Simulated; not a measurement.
# P3Ti, a composed functional: a self-consistent calculation at fixed positions

Program: an electronic-structure code (development build), plane waves with its own PAW datasets. The cell is a known structure type with other elements put in, at an estimated volume. It was generated, and needn't be a real material.

## Input

Lengths are in Å, energies in eV and positions fractional. Keys for the starting density, mixing and convergence are left out.

```yaml
crystal:
  lattice:
    - [0.0, 3.940696, 0.0]
    - [3.940696, 0.0, 0.0]
    - [1.970348, 1.970348, -4.019018]
  atoms:
    - { symbol: P, position: [0.5, 0.5, 0.0] }
    - { symbol: Ti, position: [0.0, 0.0, 0.0] }
    - { symbol: P, position: [0.75, 0.25, 0.5] }
    - { symbol: P, position: [0.25, 0.75, 0.5] }
kpoints:
  mp_grid: { grid: [3, 3, 3], shift: [0, 0, 0] }
magnetization:
  spin_polarized: false
scf:
  occupations: { method: fermi_dirac, width: 0.0688 }
hamiltonian:
  pseudopotentials: { kind: paw }
  xc:
    exchange: hjs_pbesol
    correlation: pbesol
    exx: { coeff: 0.271, omega: 0.211 }
basis:
  ecutwfc: 420
```

## Result

The hybrid ran on the mesh above. Its free energy and density were then corrected to a 5×5×5 mesh, by adding the change that a PBEsol run showed between the two meshes.

- Free energy: -4717.6552 eV per cell, -1179.4138 eV per atom (its zero depends on the PAW datasets)
- Valence electrons: 27
- k-points at the start of the run: 6
- Spin: not polarised

Electrons near each atom are the smooth valence density's integral over a sphere (radii in Å: P 1.39, Ti 1.40). The spheres may overlap, only waves up to 11 Å⁻¹ are summed, and the values aren't ionic charges.

| Atom | Electrons |
|---|---|
| P 1 | 4.42 |
| Ti 2 | 10.73 |
| P 3 | 4.36 |
| P 4 | 4.36 |

Long-wave Fourier components of the smooth valence density, as its integral over the cell times exp(-iG·r), in electrons:

| h k l | d, Å | Re | Im |
|---|---|---|---|
| 0 0 1 | 4.019 | 5.99 | 0.00 |
| 0 1 0 | 3.538 | 5.78 | 0.00 |
| 0 1 1 | 3.538 | 5.78 | 0.00 |
| 1 0 0 | 3.538 | 5.78 | 0.00 |
| 1 0 1 | 3.538 | 5.78 | 0.00 |
| 1 1 1 | 2.787 | 5.35 | 0.00 |
| 1 -1 0 | 2.787 | 5.35 | 0.00 |
| 1 1 0 | 2.290 | 7.66 | 0.00 |
| 1 1 2 | 2.290 | 7.66 | 0.00 |
| 1 -1 1 | 2.290 | 7.66 | 0.00 |
| 1 -1 -1 | 2.290 | 7.66 | 0.00 |
| 0 1 2 | 2.216 | 4.66 | 0.00 |
| 0 1 -1 | 2.216 | 4.66 | 0.00 |
| 1 0 2 | 2.216 | 4.66 | 0.00 |

This state isn't known to be the ground state.
